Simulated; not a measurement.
# SnTl2As2S6, a composed functional: a self-consistent calculation at fixed positions

Program: an electronic-structure code (development build), plane waves with its own PAW datasets. The cell is a known structure type with other elements put in, at an estimated volume, with no exact symmetry. It was generated, and needn't be a real material.

## Input

Lengths are in Å, energies in eV and positions fractional. Keys for the starting density, mixing and convergence are left out.

```yaml
crystal:
  lattice:
    - [6.75495979, -0.05869977, -0.14925867]
    - [-3.42831523, 6.09403224, -0.0792645]
    - [-0.1600734, -0.1905768, 7.04868642]
  atoms:
    - { symbol: Sn, position: [0.988134, 0.988418, 0.026538] }
    - { symbol: Tl, position: [0.347631, 0.654946, 0.390599] }
    - { symbol: Tl, position: [0.660312, 0.331093, 0.612064] }
    - { symbol: As, position: [0.33358, 0.653892, 0.915777] }
    - { symbol: As, position: [0.681549, 0.327043, 0.066128] }
    - { symbol: S, position: [0.211694, 0.327409, 0.781382] }
    - { symbol: S, position: [0.665898, 0.883453, 0.784278] }
    - { symbol: S, position: [0.115309, 0.778757, 0.762544] }
    - { symbol: S, position: [0.796719, 0.651505, 0.227024] }
    - { symbol: S, position: [0.328872, 0.118163, 0.233773] }
    - { symbol: S, position: [0.868505, 0.210956, 0.225075] }
kpoints:
  mp_grid: { grid: [3, 3, 3], shift: [0.5, 0.0, 0.0] }
magnetization:
  spin_polarized: false
scf:
  occupations: { method: fermi_dirac }
  lower_state_search: "off"
hamiltonian:
  pseudopotentials: { kind: paw }
  xc: { exchange: { pbe: 0.27, b88: 0.73 }, correlation: pbe }
basis:
  ecutwfc: 420
```

## Result

- Free energy: -44147.4663 eV per cell, -4013.4060 eV per atom (its zero depends on the PAW datasets)
- Energy extrapolated to zero smearing: -44147.4637 eV per cell
- Valence electrons: 106
- k-points at the start of the run: 14
- Spin: not polarised

Electrons near each atom are the smooth valence density's integral over a sphere (radii in Å: Sn 1.40, Tl 1.40, As 1.40, S 1.32). The spheres may overlap, only waves up to 11 Å⁻¹ are summed, and the values aren't ionic charges.

| Atom | Electrons |
|---|---|
| Sn 1 | 12.26 |
| Tl 2 | 11.12 |
| Tl 3 | 11.14 |
| As 4 | 14.22 |
| As 5 | 14.19 |
| S 6 | 5.33 |
| S 7 | 5.33 |
| S 8 | 5.24 |
| S 9 | 5.33 |
| S 10 | 5.27 |
| S 11 | 5.47 |

Long-wave Fourier components of the smooth valence density, as the integral over the cell of the density times exp(-iG·r), in electrons:

| h k l | d, Å | Re | Im |
|---|---|---|---|
| 0 0 1 | 7.036 | 23.7 | -0.54 |
| 0 1 0 | 6.058 | -9.07 | -0.74 |
| 1 -1 0 | 5.944 | -7.27 | 1.41 |
| 1 0 0 | 5.849 | -7.55 | 1.83 |
| 0 1 -1 | 4.716 | 13.2 | 1.97 |
| 1 0 -1 | 4.649 | 2.69 | 4.68 |
| 1 -1 -1 | 4.572 | 11.3 | 2.78 |
| 1 -1 1 | 4.509 | 0.50 | -0.72 |
| 0 1 1 | 4.475 | 1.78 | -2.74 |
| 1 0 1 | 4.361 | 14.8 | -0.43 |
| 0 0 2 | 3.518 | 5.37 | -1.09 |
| 1 -2 0 | 3.494 | 38.8 | -4.78 |
| 1 1 0 | 3.437 | 39.0 | 2.02 |
| 2 -1 0 | 3.374 | 38.3 | -5.37 |

This state isn't known to be the ground state.
